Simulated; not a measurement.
# Nb3Mn3Si3, r2SCAN: a self-consistent calculation at fixed positions

Program: an electronic-structure code (development build), plane waves with its own PAW datasets. The cell is strained, with displaced atoms. It was generated, and needn't be a real material.

## Input

Lengths are in Å, energies in eV and positions fractional. Keys for the starting density, mixing and convergence are left out.

```yaml
crystal:
  lattice:
    - [6.263155, -0.095117, -0.074996]
    - [-3.213951, 5.509971, 0.052756]
    - [-0.041531, 0.009756, 3.655732]
  atoms:
    - { symbol: Nb, position: [0.577408, 0.989816, 0.522472] }
    - { symbol: Nb, position: [0.413635, 0.404255, 0.480235] }
    - { symbol: Nb, position: [0.998592, 0.584792, 0.513911] }
    - { symbol: Mn, position: [0.230329, 0.996594, 0.002383] }
    - { symbol: Mn, position: [0.761949, 0.748517, 0.981817] }
    - { symbol: Mn, position: [0.017335, 0.245091, 0.003871] }
    - { symbol: Si, position: [0.324842, 0.662107, 0.011979] }
    - { symbol: Si, position: [0.669291, 0.338656, 0.001689] }
    - { symbol: Si, position: [0.98645, 0.996941, 0.516624] }
kpoints:
  mp_grid: { grid: [4, 4, 5], shift: [0.5, 0.5, 0.0] }
magnetization:
  spin_polarized: false
scf:
  occupations: { method: fermi_dirac }
  lower_state_search: "off"
hamiltonian:
  pseudopotentials: { kind: paw }
  xc: r2scan
basis:
  ecutwfc: 500
```

## Result

- Free energy: -27323.4004 eV per cell, -3035.9334 eV per atom (its zero depends on the PAW datasets)
- Energy extrapolated to zero smearing: -27323.2737 eV per cell
- Valence electrons: 96
- k-points at the start of the run: 40
- Spin: not polarised

Electrons near each atom are the smooth valence density's integral over a sphere (radii in Å: Nb 1.40, Mn 1.40, Si 1.40). The spheres may overlap, only waves up to 11 Å⁻¹ are summed, and the values aren't ionic charges.

| Atom | Electrons |
|---|---|
| Nb 1 | 11.38 |
| Nb 2 | 11.42 |
| Nb 3 | 11.44 |
| Mn 4 | 15.04 |
| Mn 5 | 15.09 |
| Mn 6 | 15.05 |
| Si 7 | 4.02 |
| Si 8 | 3.99 |
| Si 9 | 4.25 |

Long-wave Fourier components of the smooth valence density, as its integral over the cell times exp(-iG·r), in electrons:

| h k l | d, Å | Re | Im |
|---|---|---|---|
| 1 -1 0 | 5.503 | 9.03 | -1.60 |
| 0 1 0 | 5.460 | 6.25 | 0.42 |
| 1 0 0 | 5.362 | 8.28 | -1.61 |
| 0 0 1 | 3.655 | 12.2 | 1.79 |
| 1 -2 0 | 3.189 | -15.1 | -4.66 |
| 2 -1 0 | 3.130 | -11.1 | 5.81 |
| 1 1 0 | 3.106 | -15.9 | -7.57 |
| 1 -1 -1 | 3.077 | 15.6 | 0.21 |
| 1 0 -1 | 3.045 | 17.8 | -1.50 |
| 0 1 1 | 3.044 | 10.8 | 1.27 |
| 0 1 -1 | 3.030 | 15.4 | -1.09 |
| 1 -1 1 | 3.013 | 15.5 | -1.52 |
| 1 0 1 | 2.996 | 12.9 | -0.52 |
| 2 -2 0 | 2.752 | 2.21 | -1.64 |

This state isn't known to be the ground state.
